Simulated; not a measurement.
# Ga4N6Na2, r2SCAN: a self-consistent calculation at fixed positions

Program: an electronic-structure code (development build), plane waves with its own PAW datasets. The cell is a known structure type with other elements put in, at an estimated volume. It was generated, and needn't be a real material.

## Input

Lengths are in Å, energies in eV and positions fractional. Keys for the starting density, mixing and convergence are left out.

```yaml
crystal:
  lattice:
    - [4.888162, 2.840586, 0.0]
    - [4.888162, -2.840586, 0.0]
    - [0.0, 0.0, -5.036852]
  atoms:
    - { symbol: Ga, position: [0.019, 0.323, 0.0] }
    - { symbol: Ga, position: [0.981, 0.677, 0.5] }
    - { symbol: Ga, position: [0.677, 0.981, 0.0] }
    - { symbol: Ga, position: [0.323, 0.019, 0.5] }
    - { symbol: "N", position: [0.077, 0.373, 0.627] }
    - { symbol: "N", position: [0.923, 0.627, 0.127] }
    - { symbol: "N", position: [0.627, 0.923, 0.627] }
    - { symbol: "N", position: [0.373, 0.077, 0.127] }
    - { symbol: "N", position: [0.195, 0.805, 0.524] }
    - { symbol: "N", position: [0.805, 0.195, 0.024] }
    - { symbol: Na, position: [0.343, 0.657, 0.025] }
    - { symbol: Na, position: [0.657, 0.343, 0.525] }
kpoints:
  mp_grid: { grid: [4, 4, 4], shift: [0.0, 0.0, 0.5] }
magnetization:
  spin_polarized: false
scf:
  occupations: { method: fermi_dirac, width: 0.0218 }
  lower_state_search: "off"
hamiltonian:
  pseudopotentials: { kind: paw }
  xc: r2scan
basis:
  ecutwfc: 500
```

## Result

- Free energy: -20440.9002 eV per cell, -1703.4084 eV per atom (its zero depends on the PAW datasets)
- Energy extrapolated to zero smearing: -20440.8895 eV per cell
- Valence electrons: 100
- k-points at the start of the run: 14
- Spin: not polarised

Electrons near each atom are the smooth valence density's integral over a sphere (radii in Å: Ga 1.40, N 1.02, Na 1.40). The spheres may overlap, only waves up to 11 Å⁻¹ are summed, and the values aren't ionic charges.

| Atom | Electrons |
|---|---|
| Ga 1 | 14.22 |
| Ga 2 | 14.22 |
| Ga 3 | 14.22 |
| Ga 4 | 14.22 |
| N 5 | 5.12 |
| N 6 | 5.12 |
| N 7 | 5.12 |
| N 8 | 5.12 |
| N 9 | 5.11 |
| N 10 | 5.11 |
| Na 11 | 8.36 |
| Na 12 | 8.36 |

Long-wave Fourier components of the smooth valence density, as its integral over the cell times exp(-iG·r), in electrons:

| h k l | d, Å | Re | Im |
|---|---|---|---|
| 0 1 0 | 4.912 | 8.26 | 0.00 |
| 1 0 0 | 4.912 | 8.26 | 0.00 |
| 1 1 0 | 4.888 | -16.4 | 0.00 |
| 0 1 1 | 3.517 | 2.19 | -9.41 |
| 0 1 -1 | 3.517 | -2.19 | -9.41 |
| 1 0 1 | 3.517 | -2.19 | 9.41 |
| 1 0 -1 | 3.517 | 2.19 | 9.41 |
| 1 -1 0 | 2.841 | -25.9 | 0.00 |
| 1 2 0 | 2.827 | -28.5 | 0.00 |
| 2 1 0 | 2.827 | -28.5 | 0.00 |
| 0 0 2 | 2.518 | 49.8 | -17.5 |
| 1 -1 1 | 2.474 | -5.67 | 37.4 |
| 1 -1 -1 | 2.474 | 5.67 | 37.4 |
| 1 2 1 | 2.465 | -2.22 | 28.0 |

This state isn't known to be the ground state.
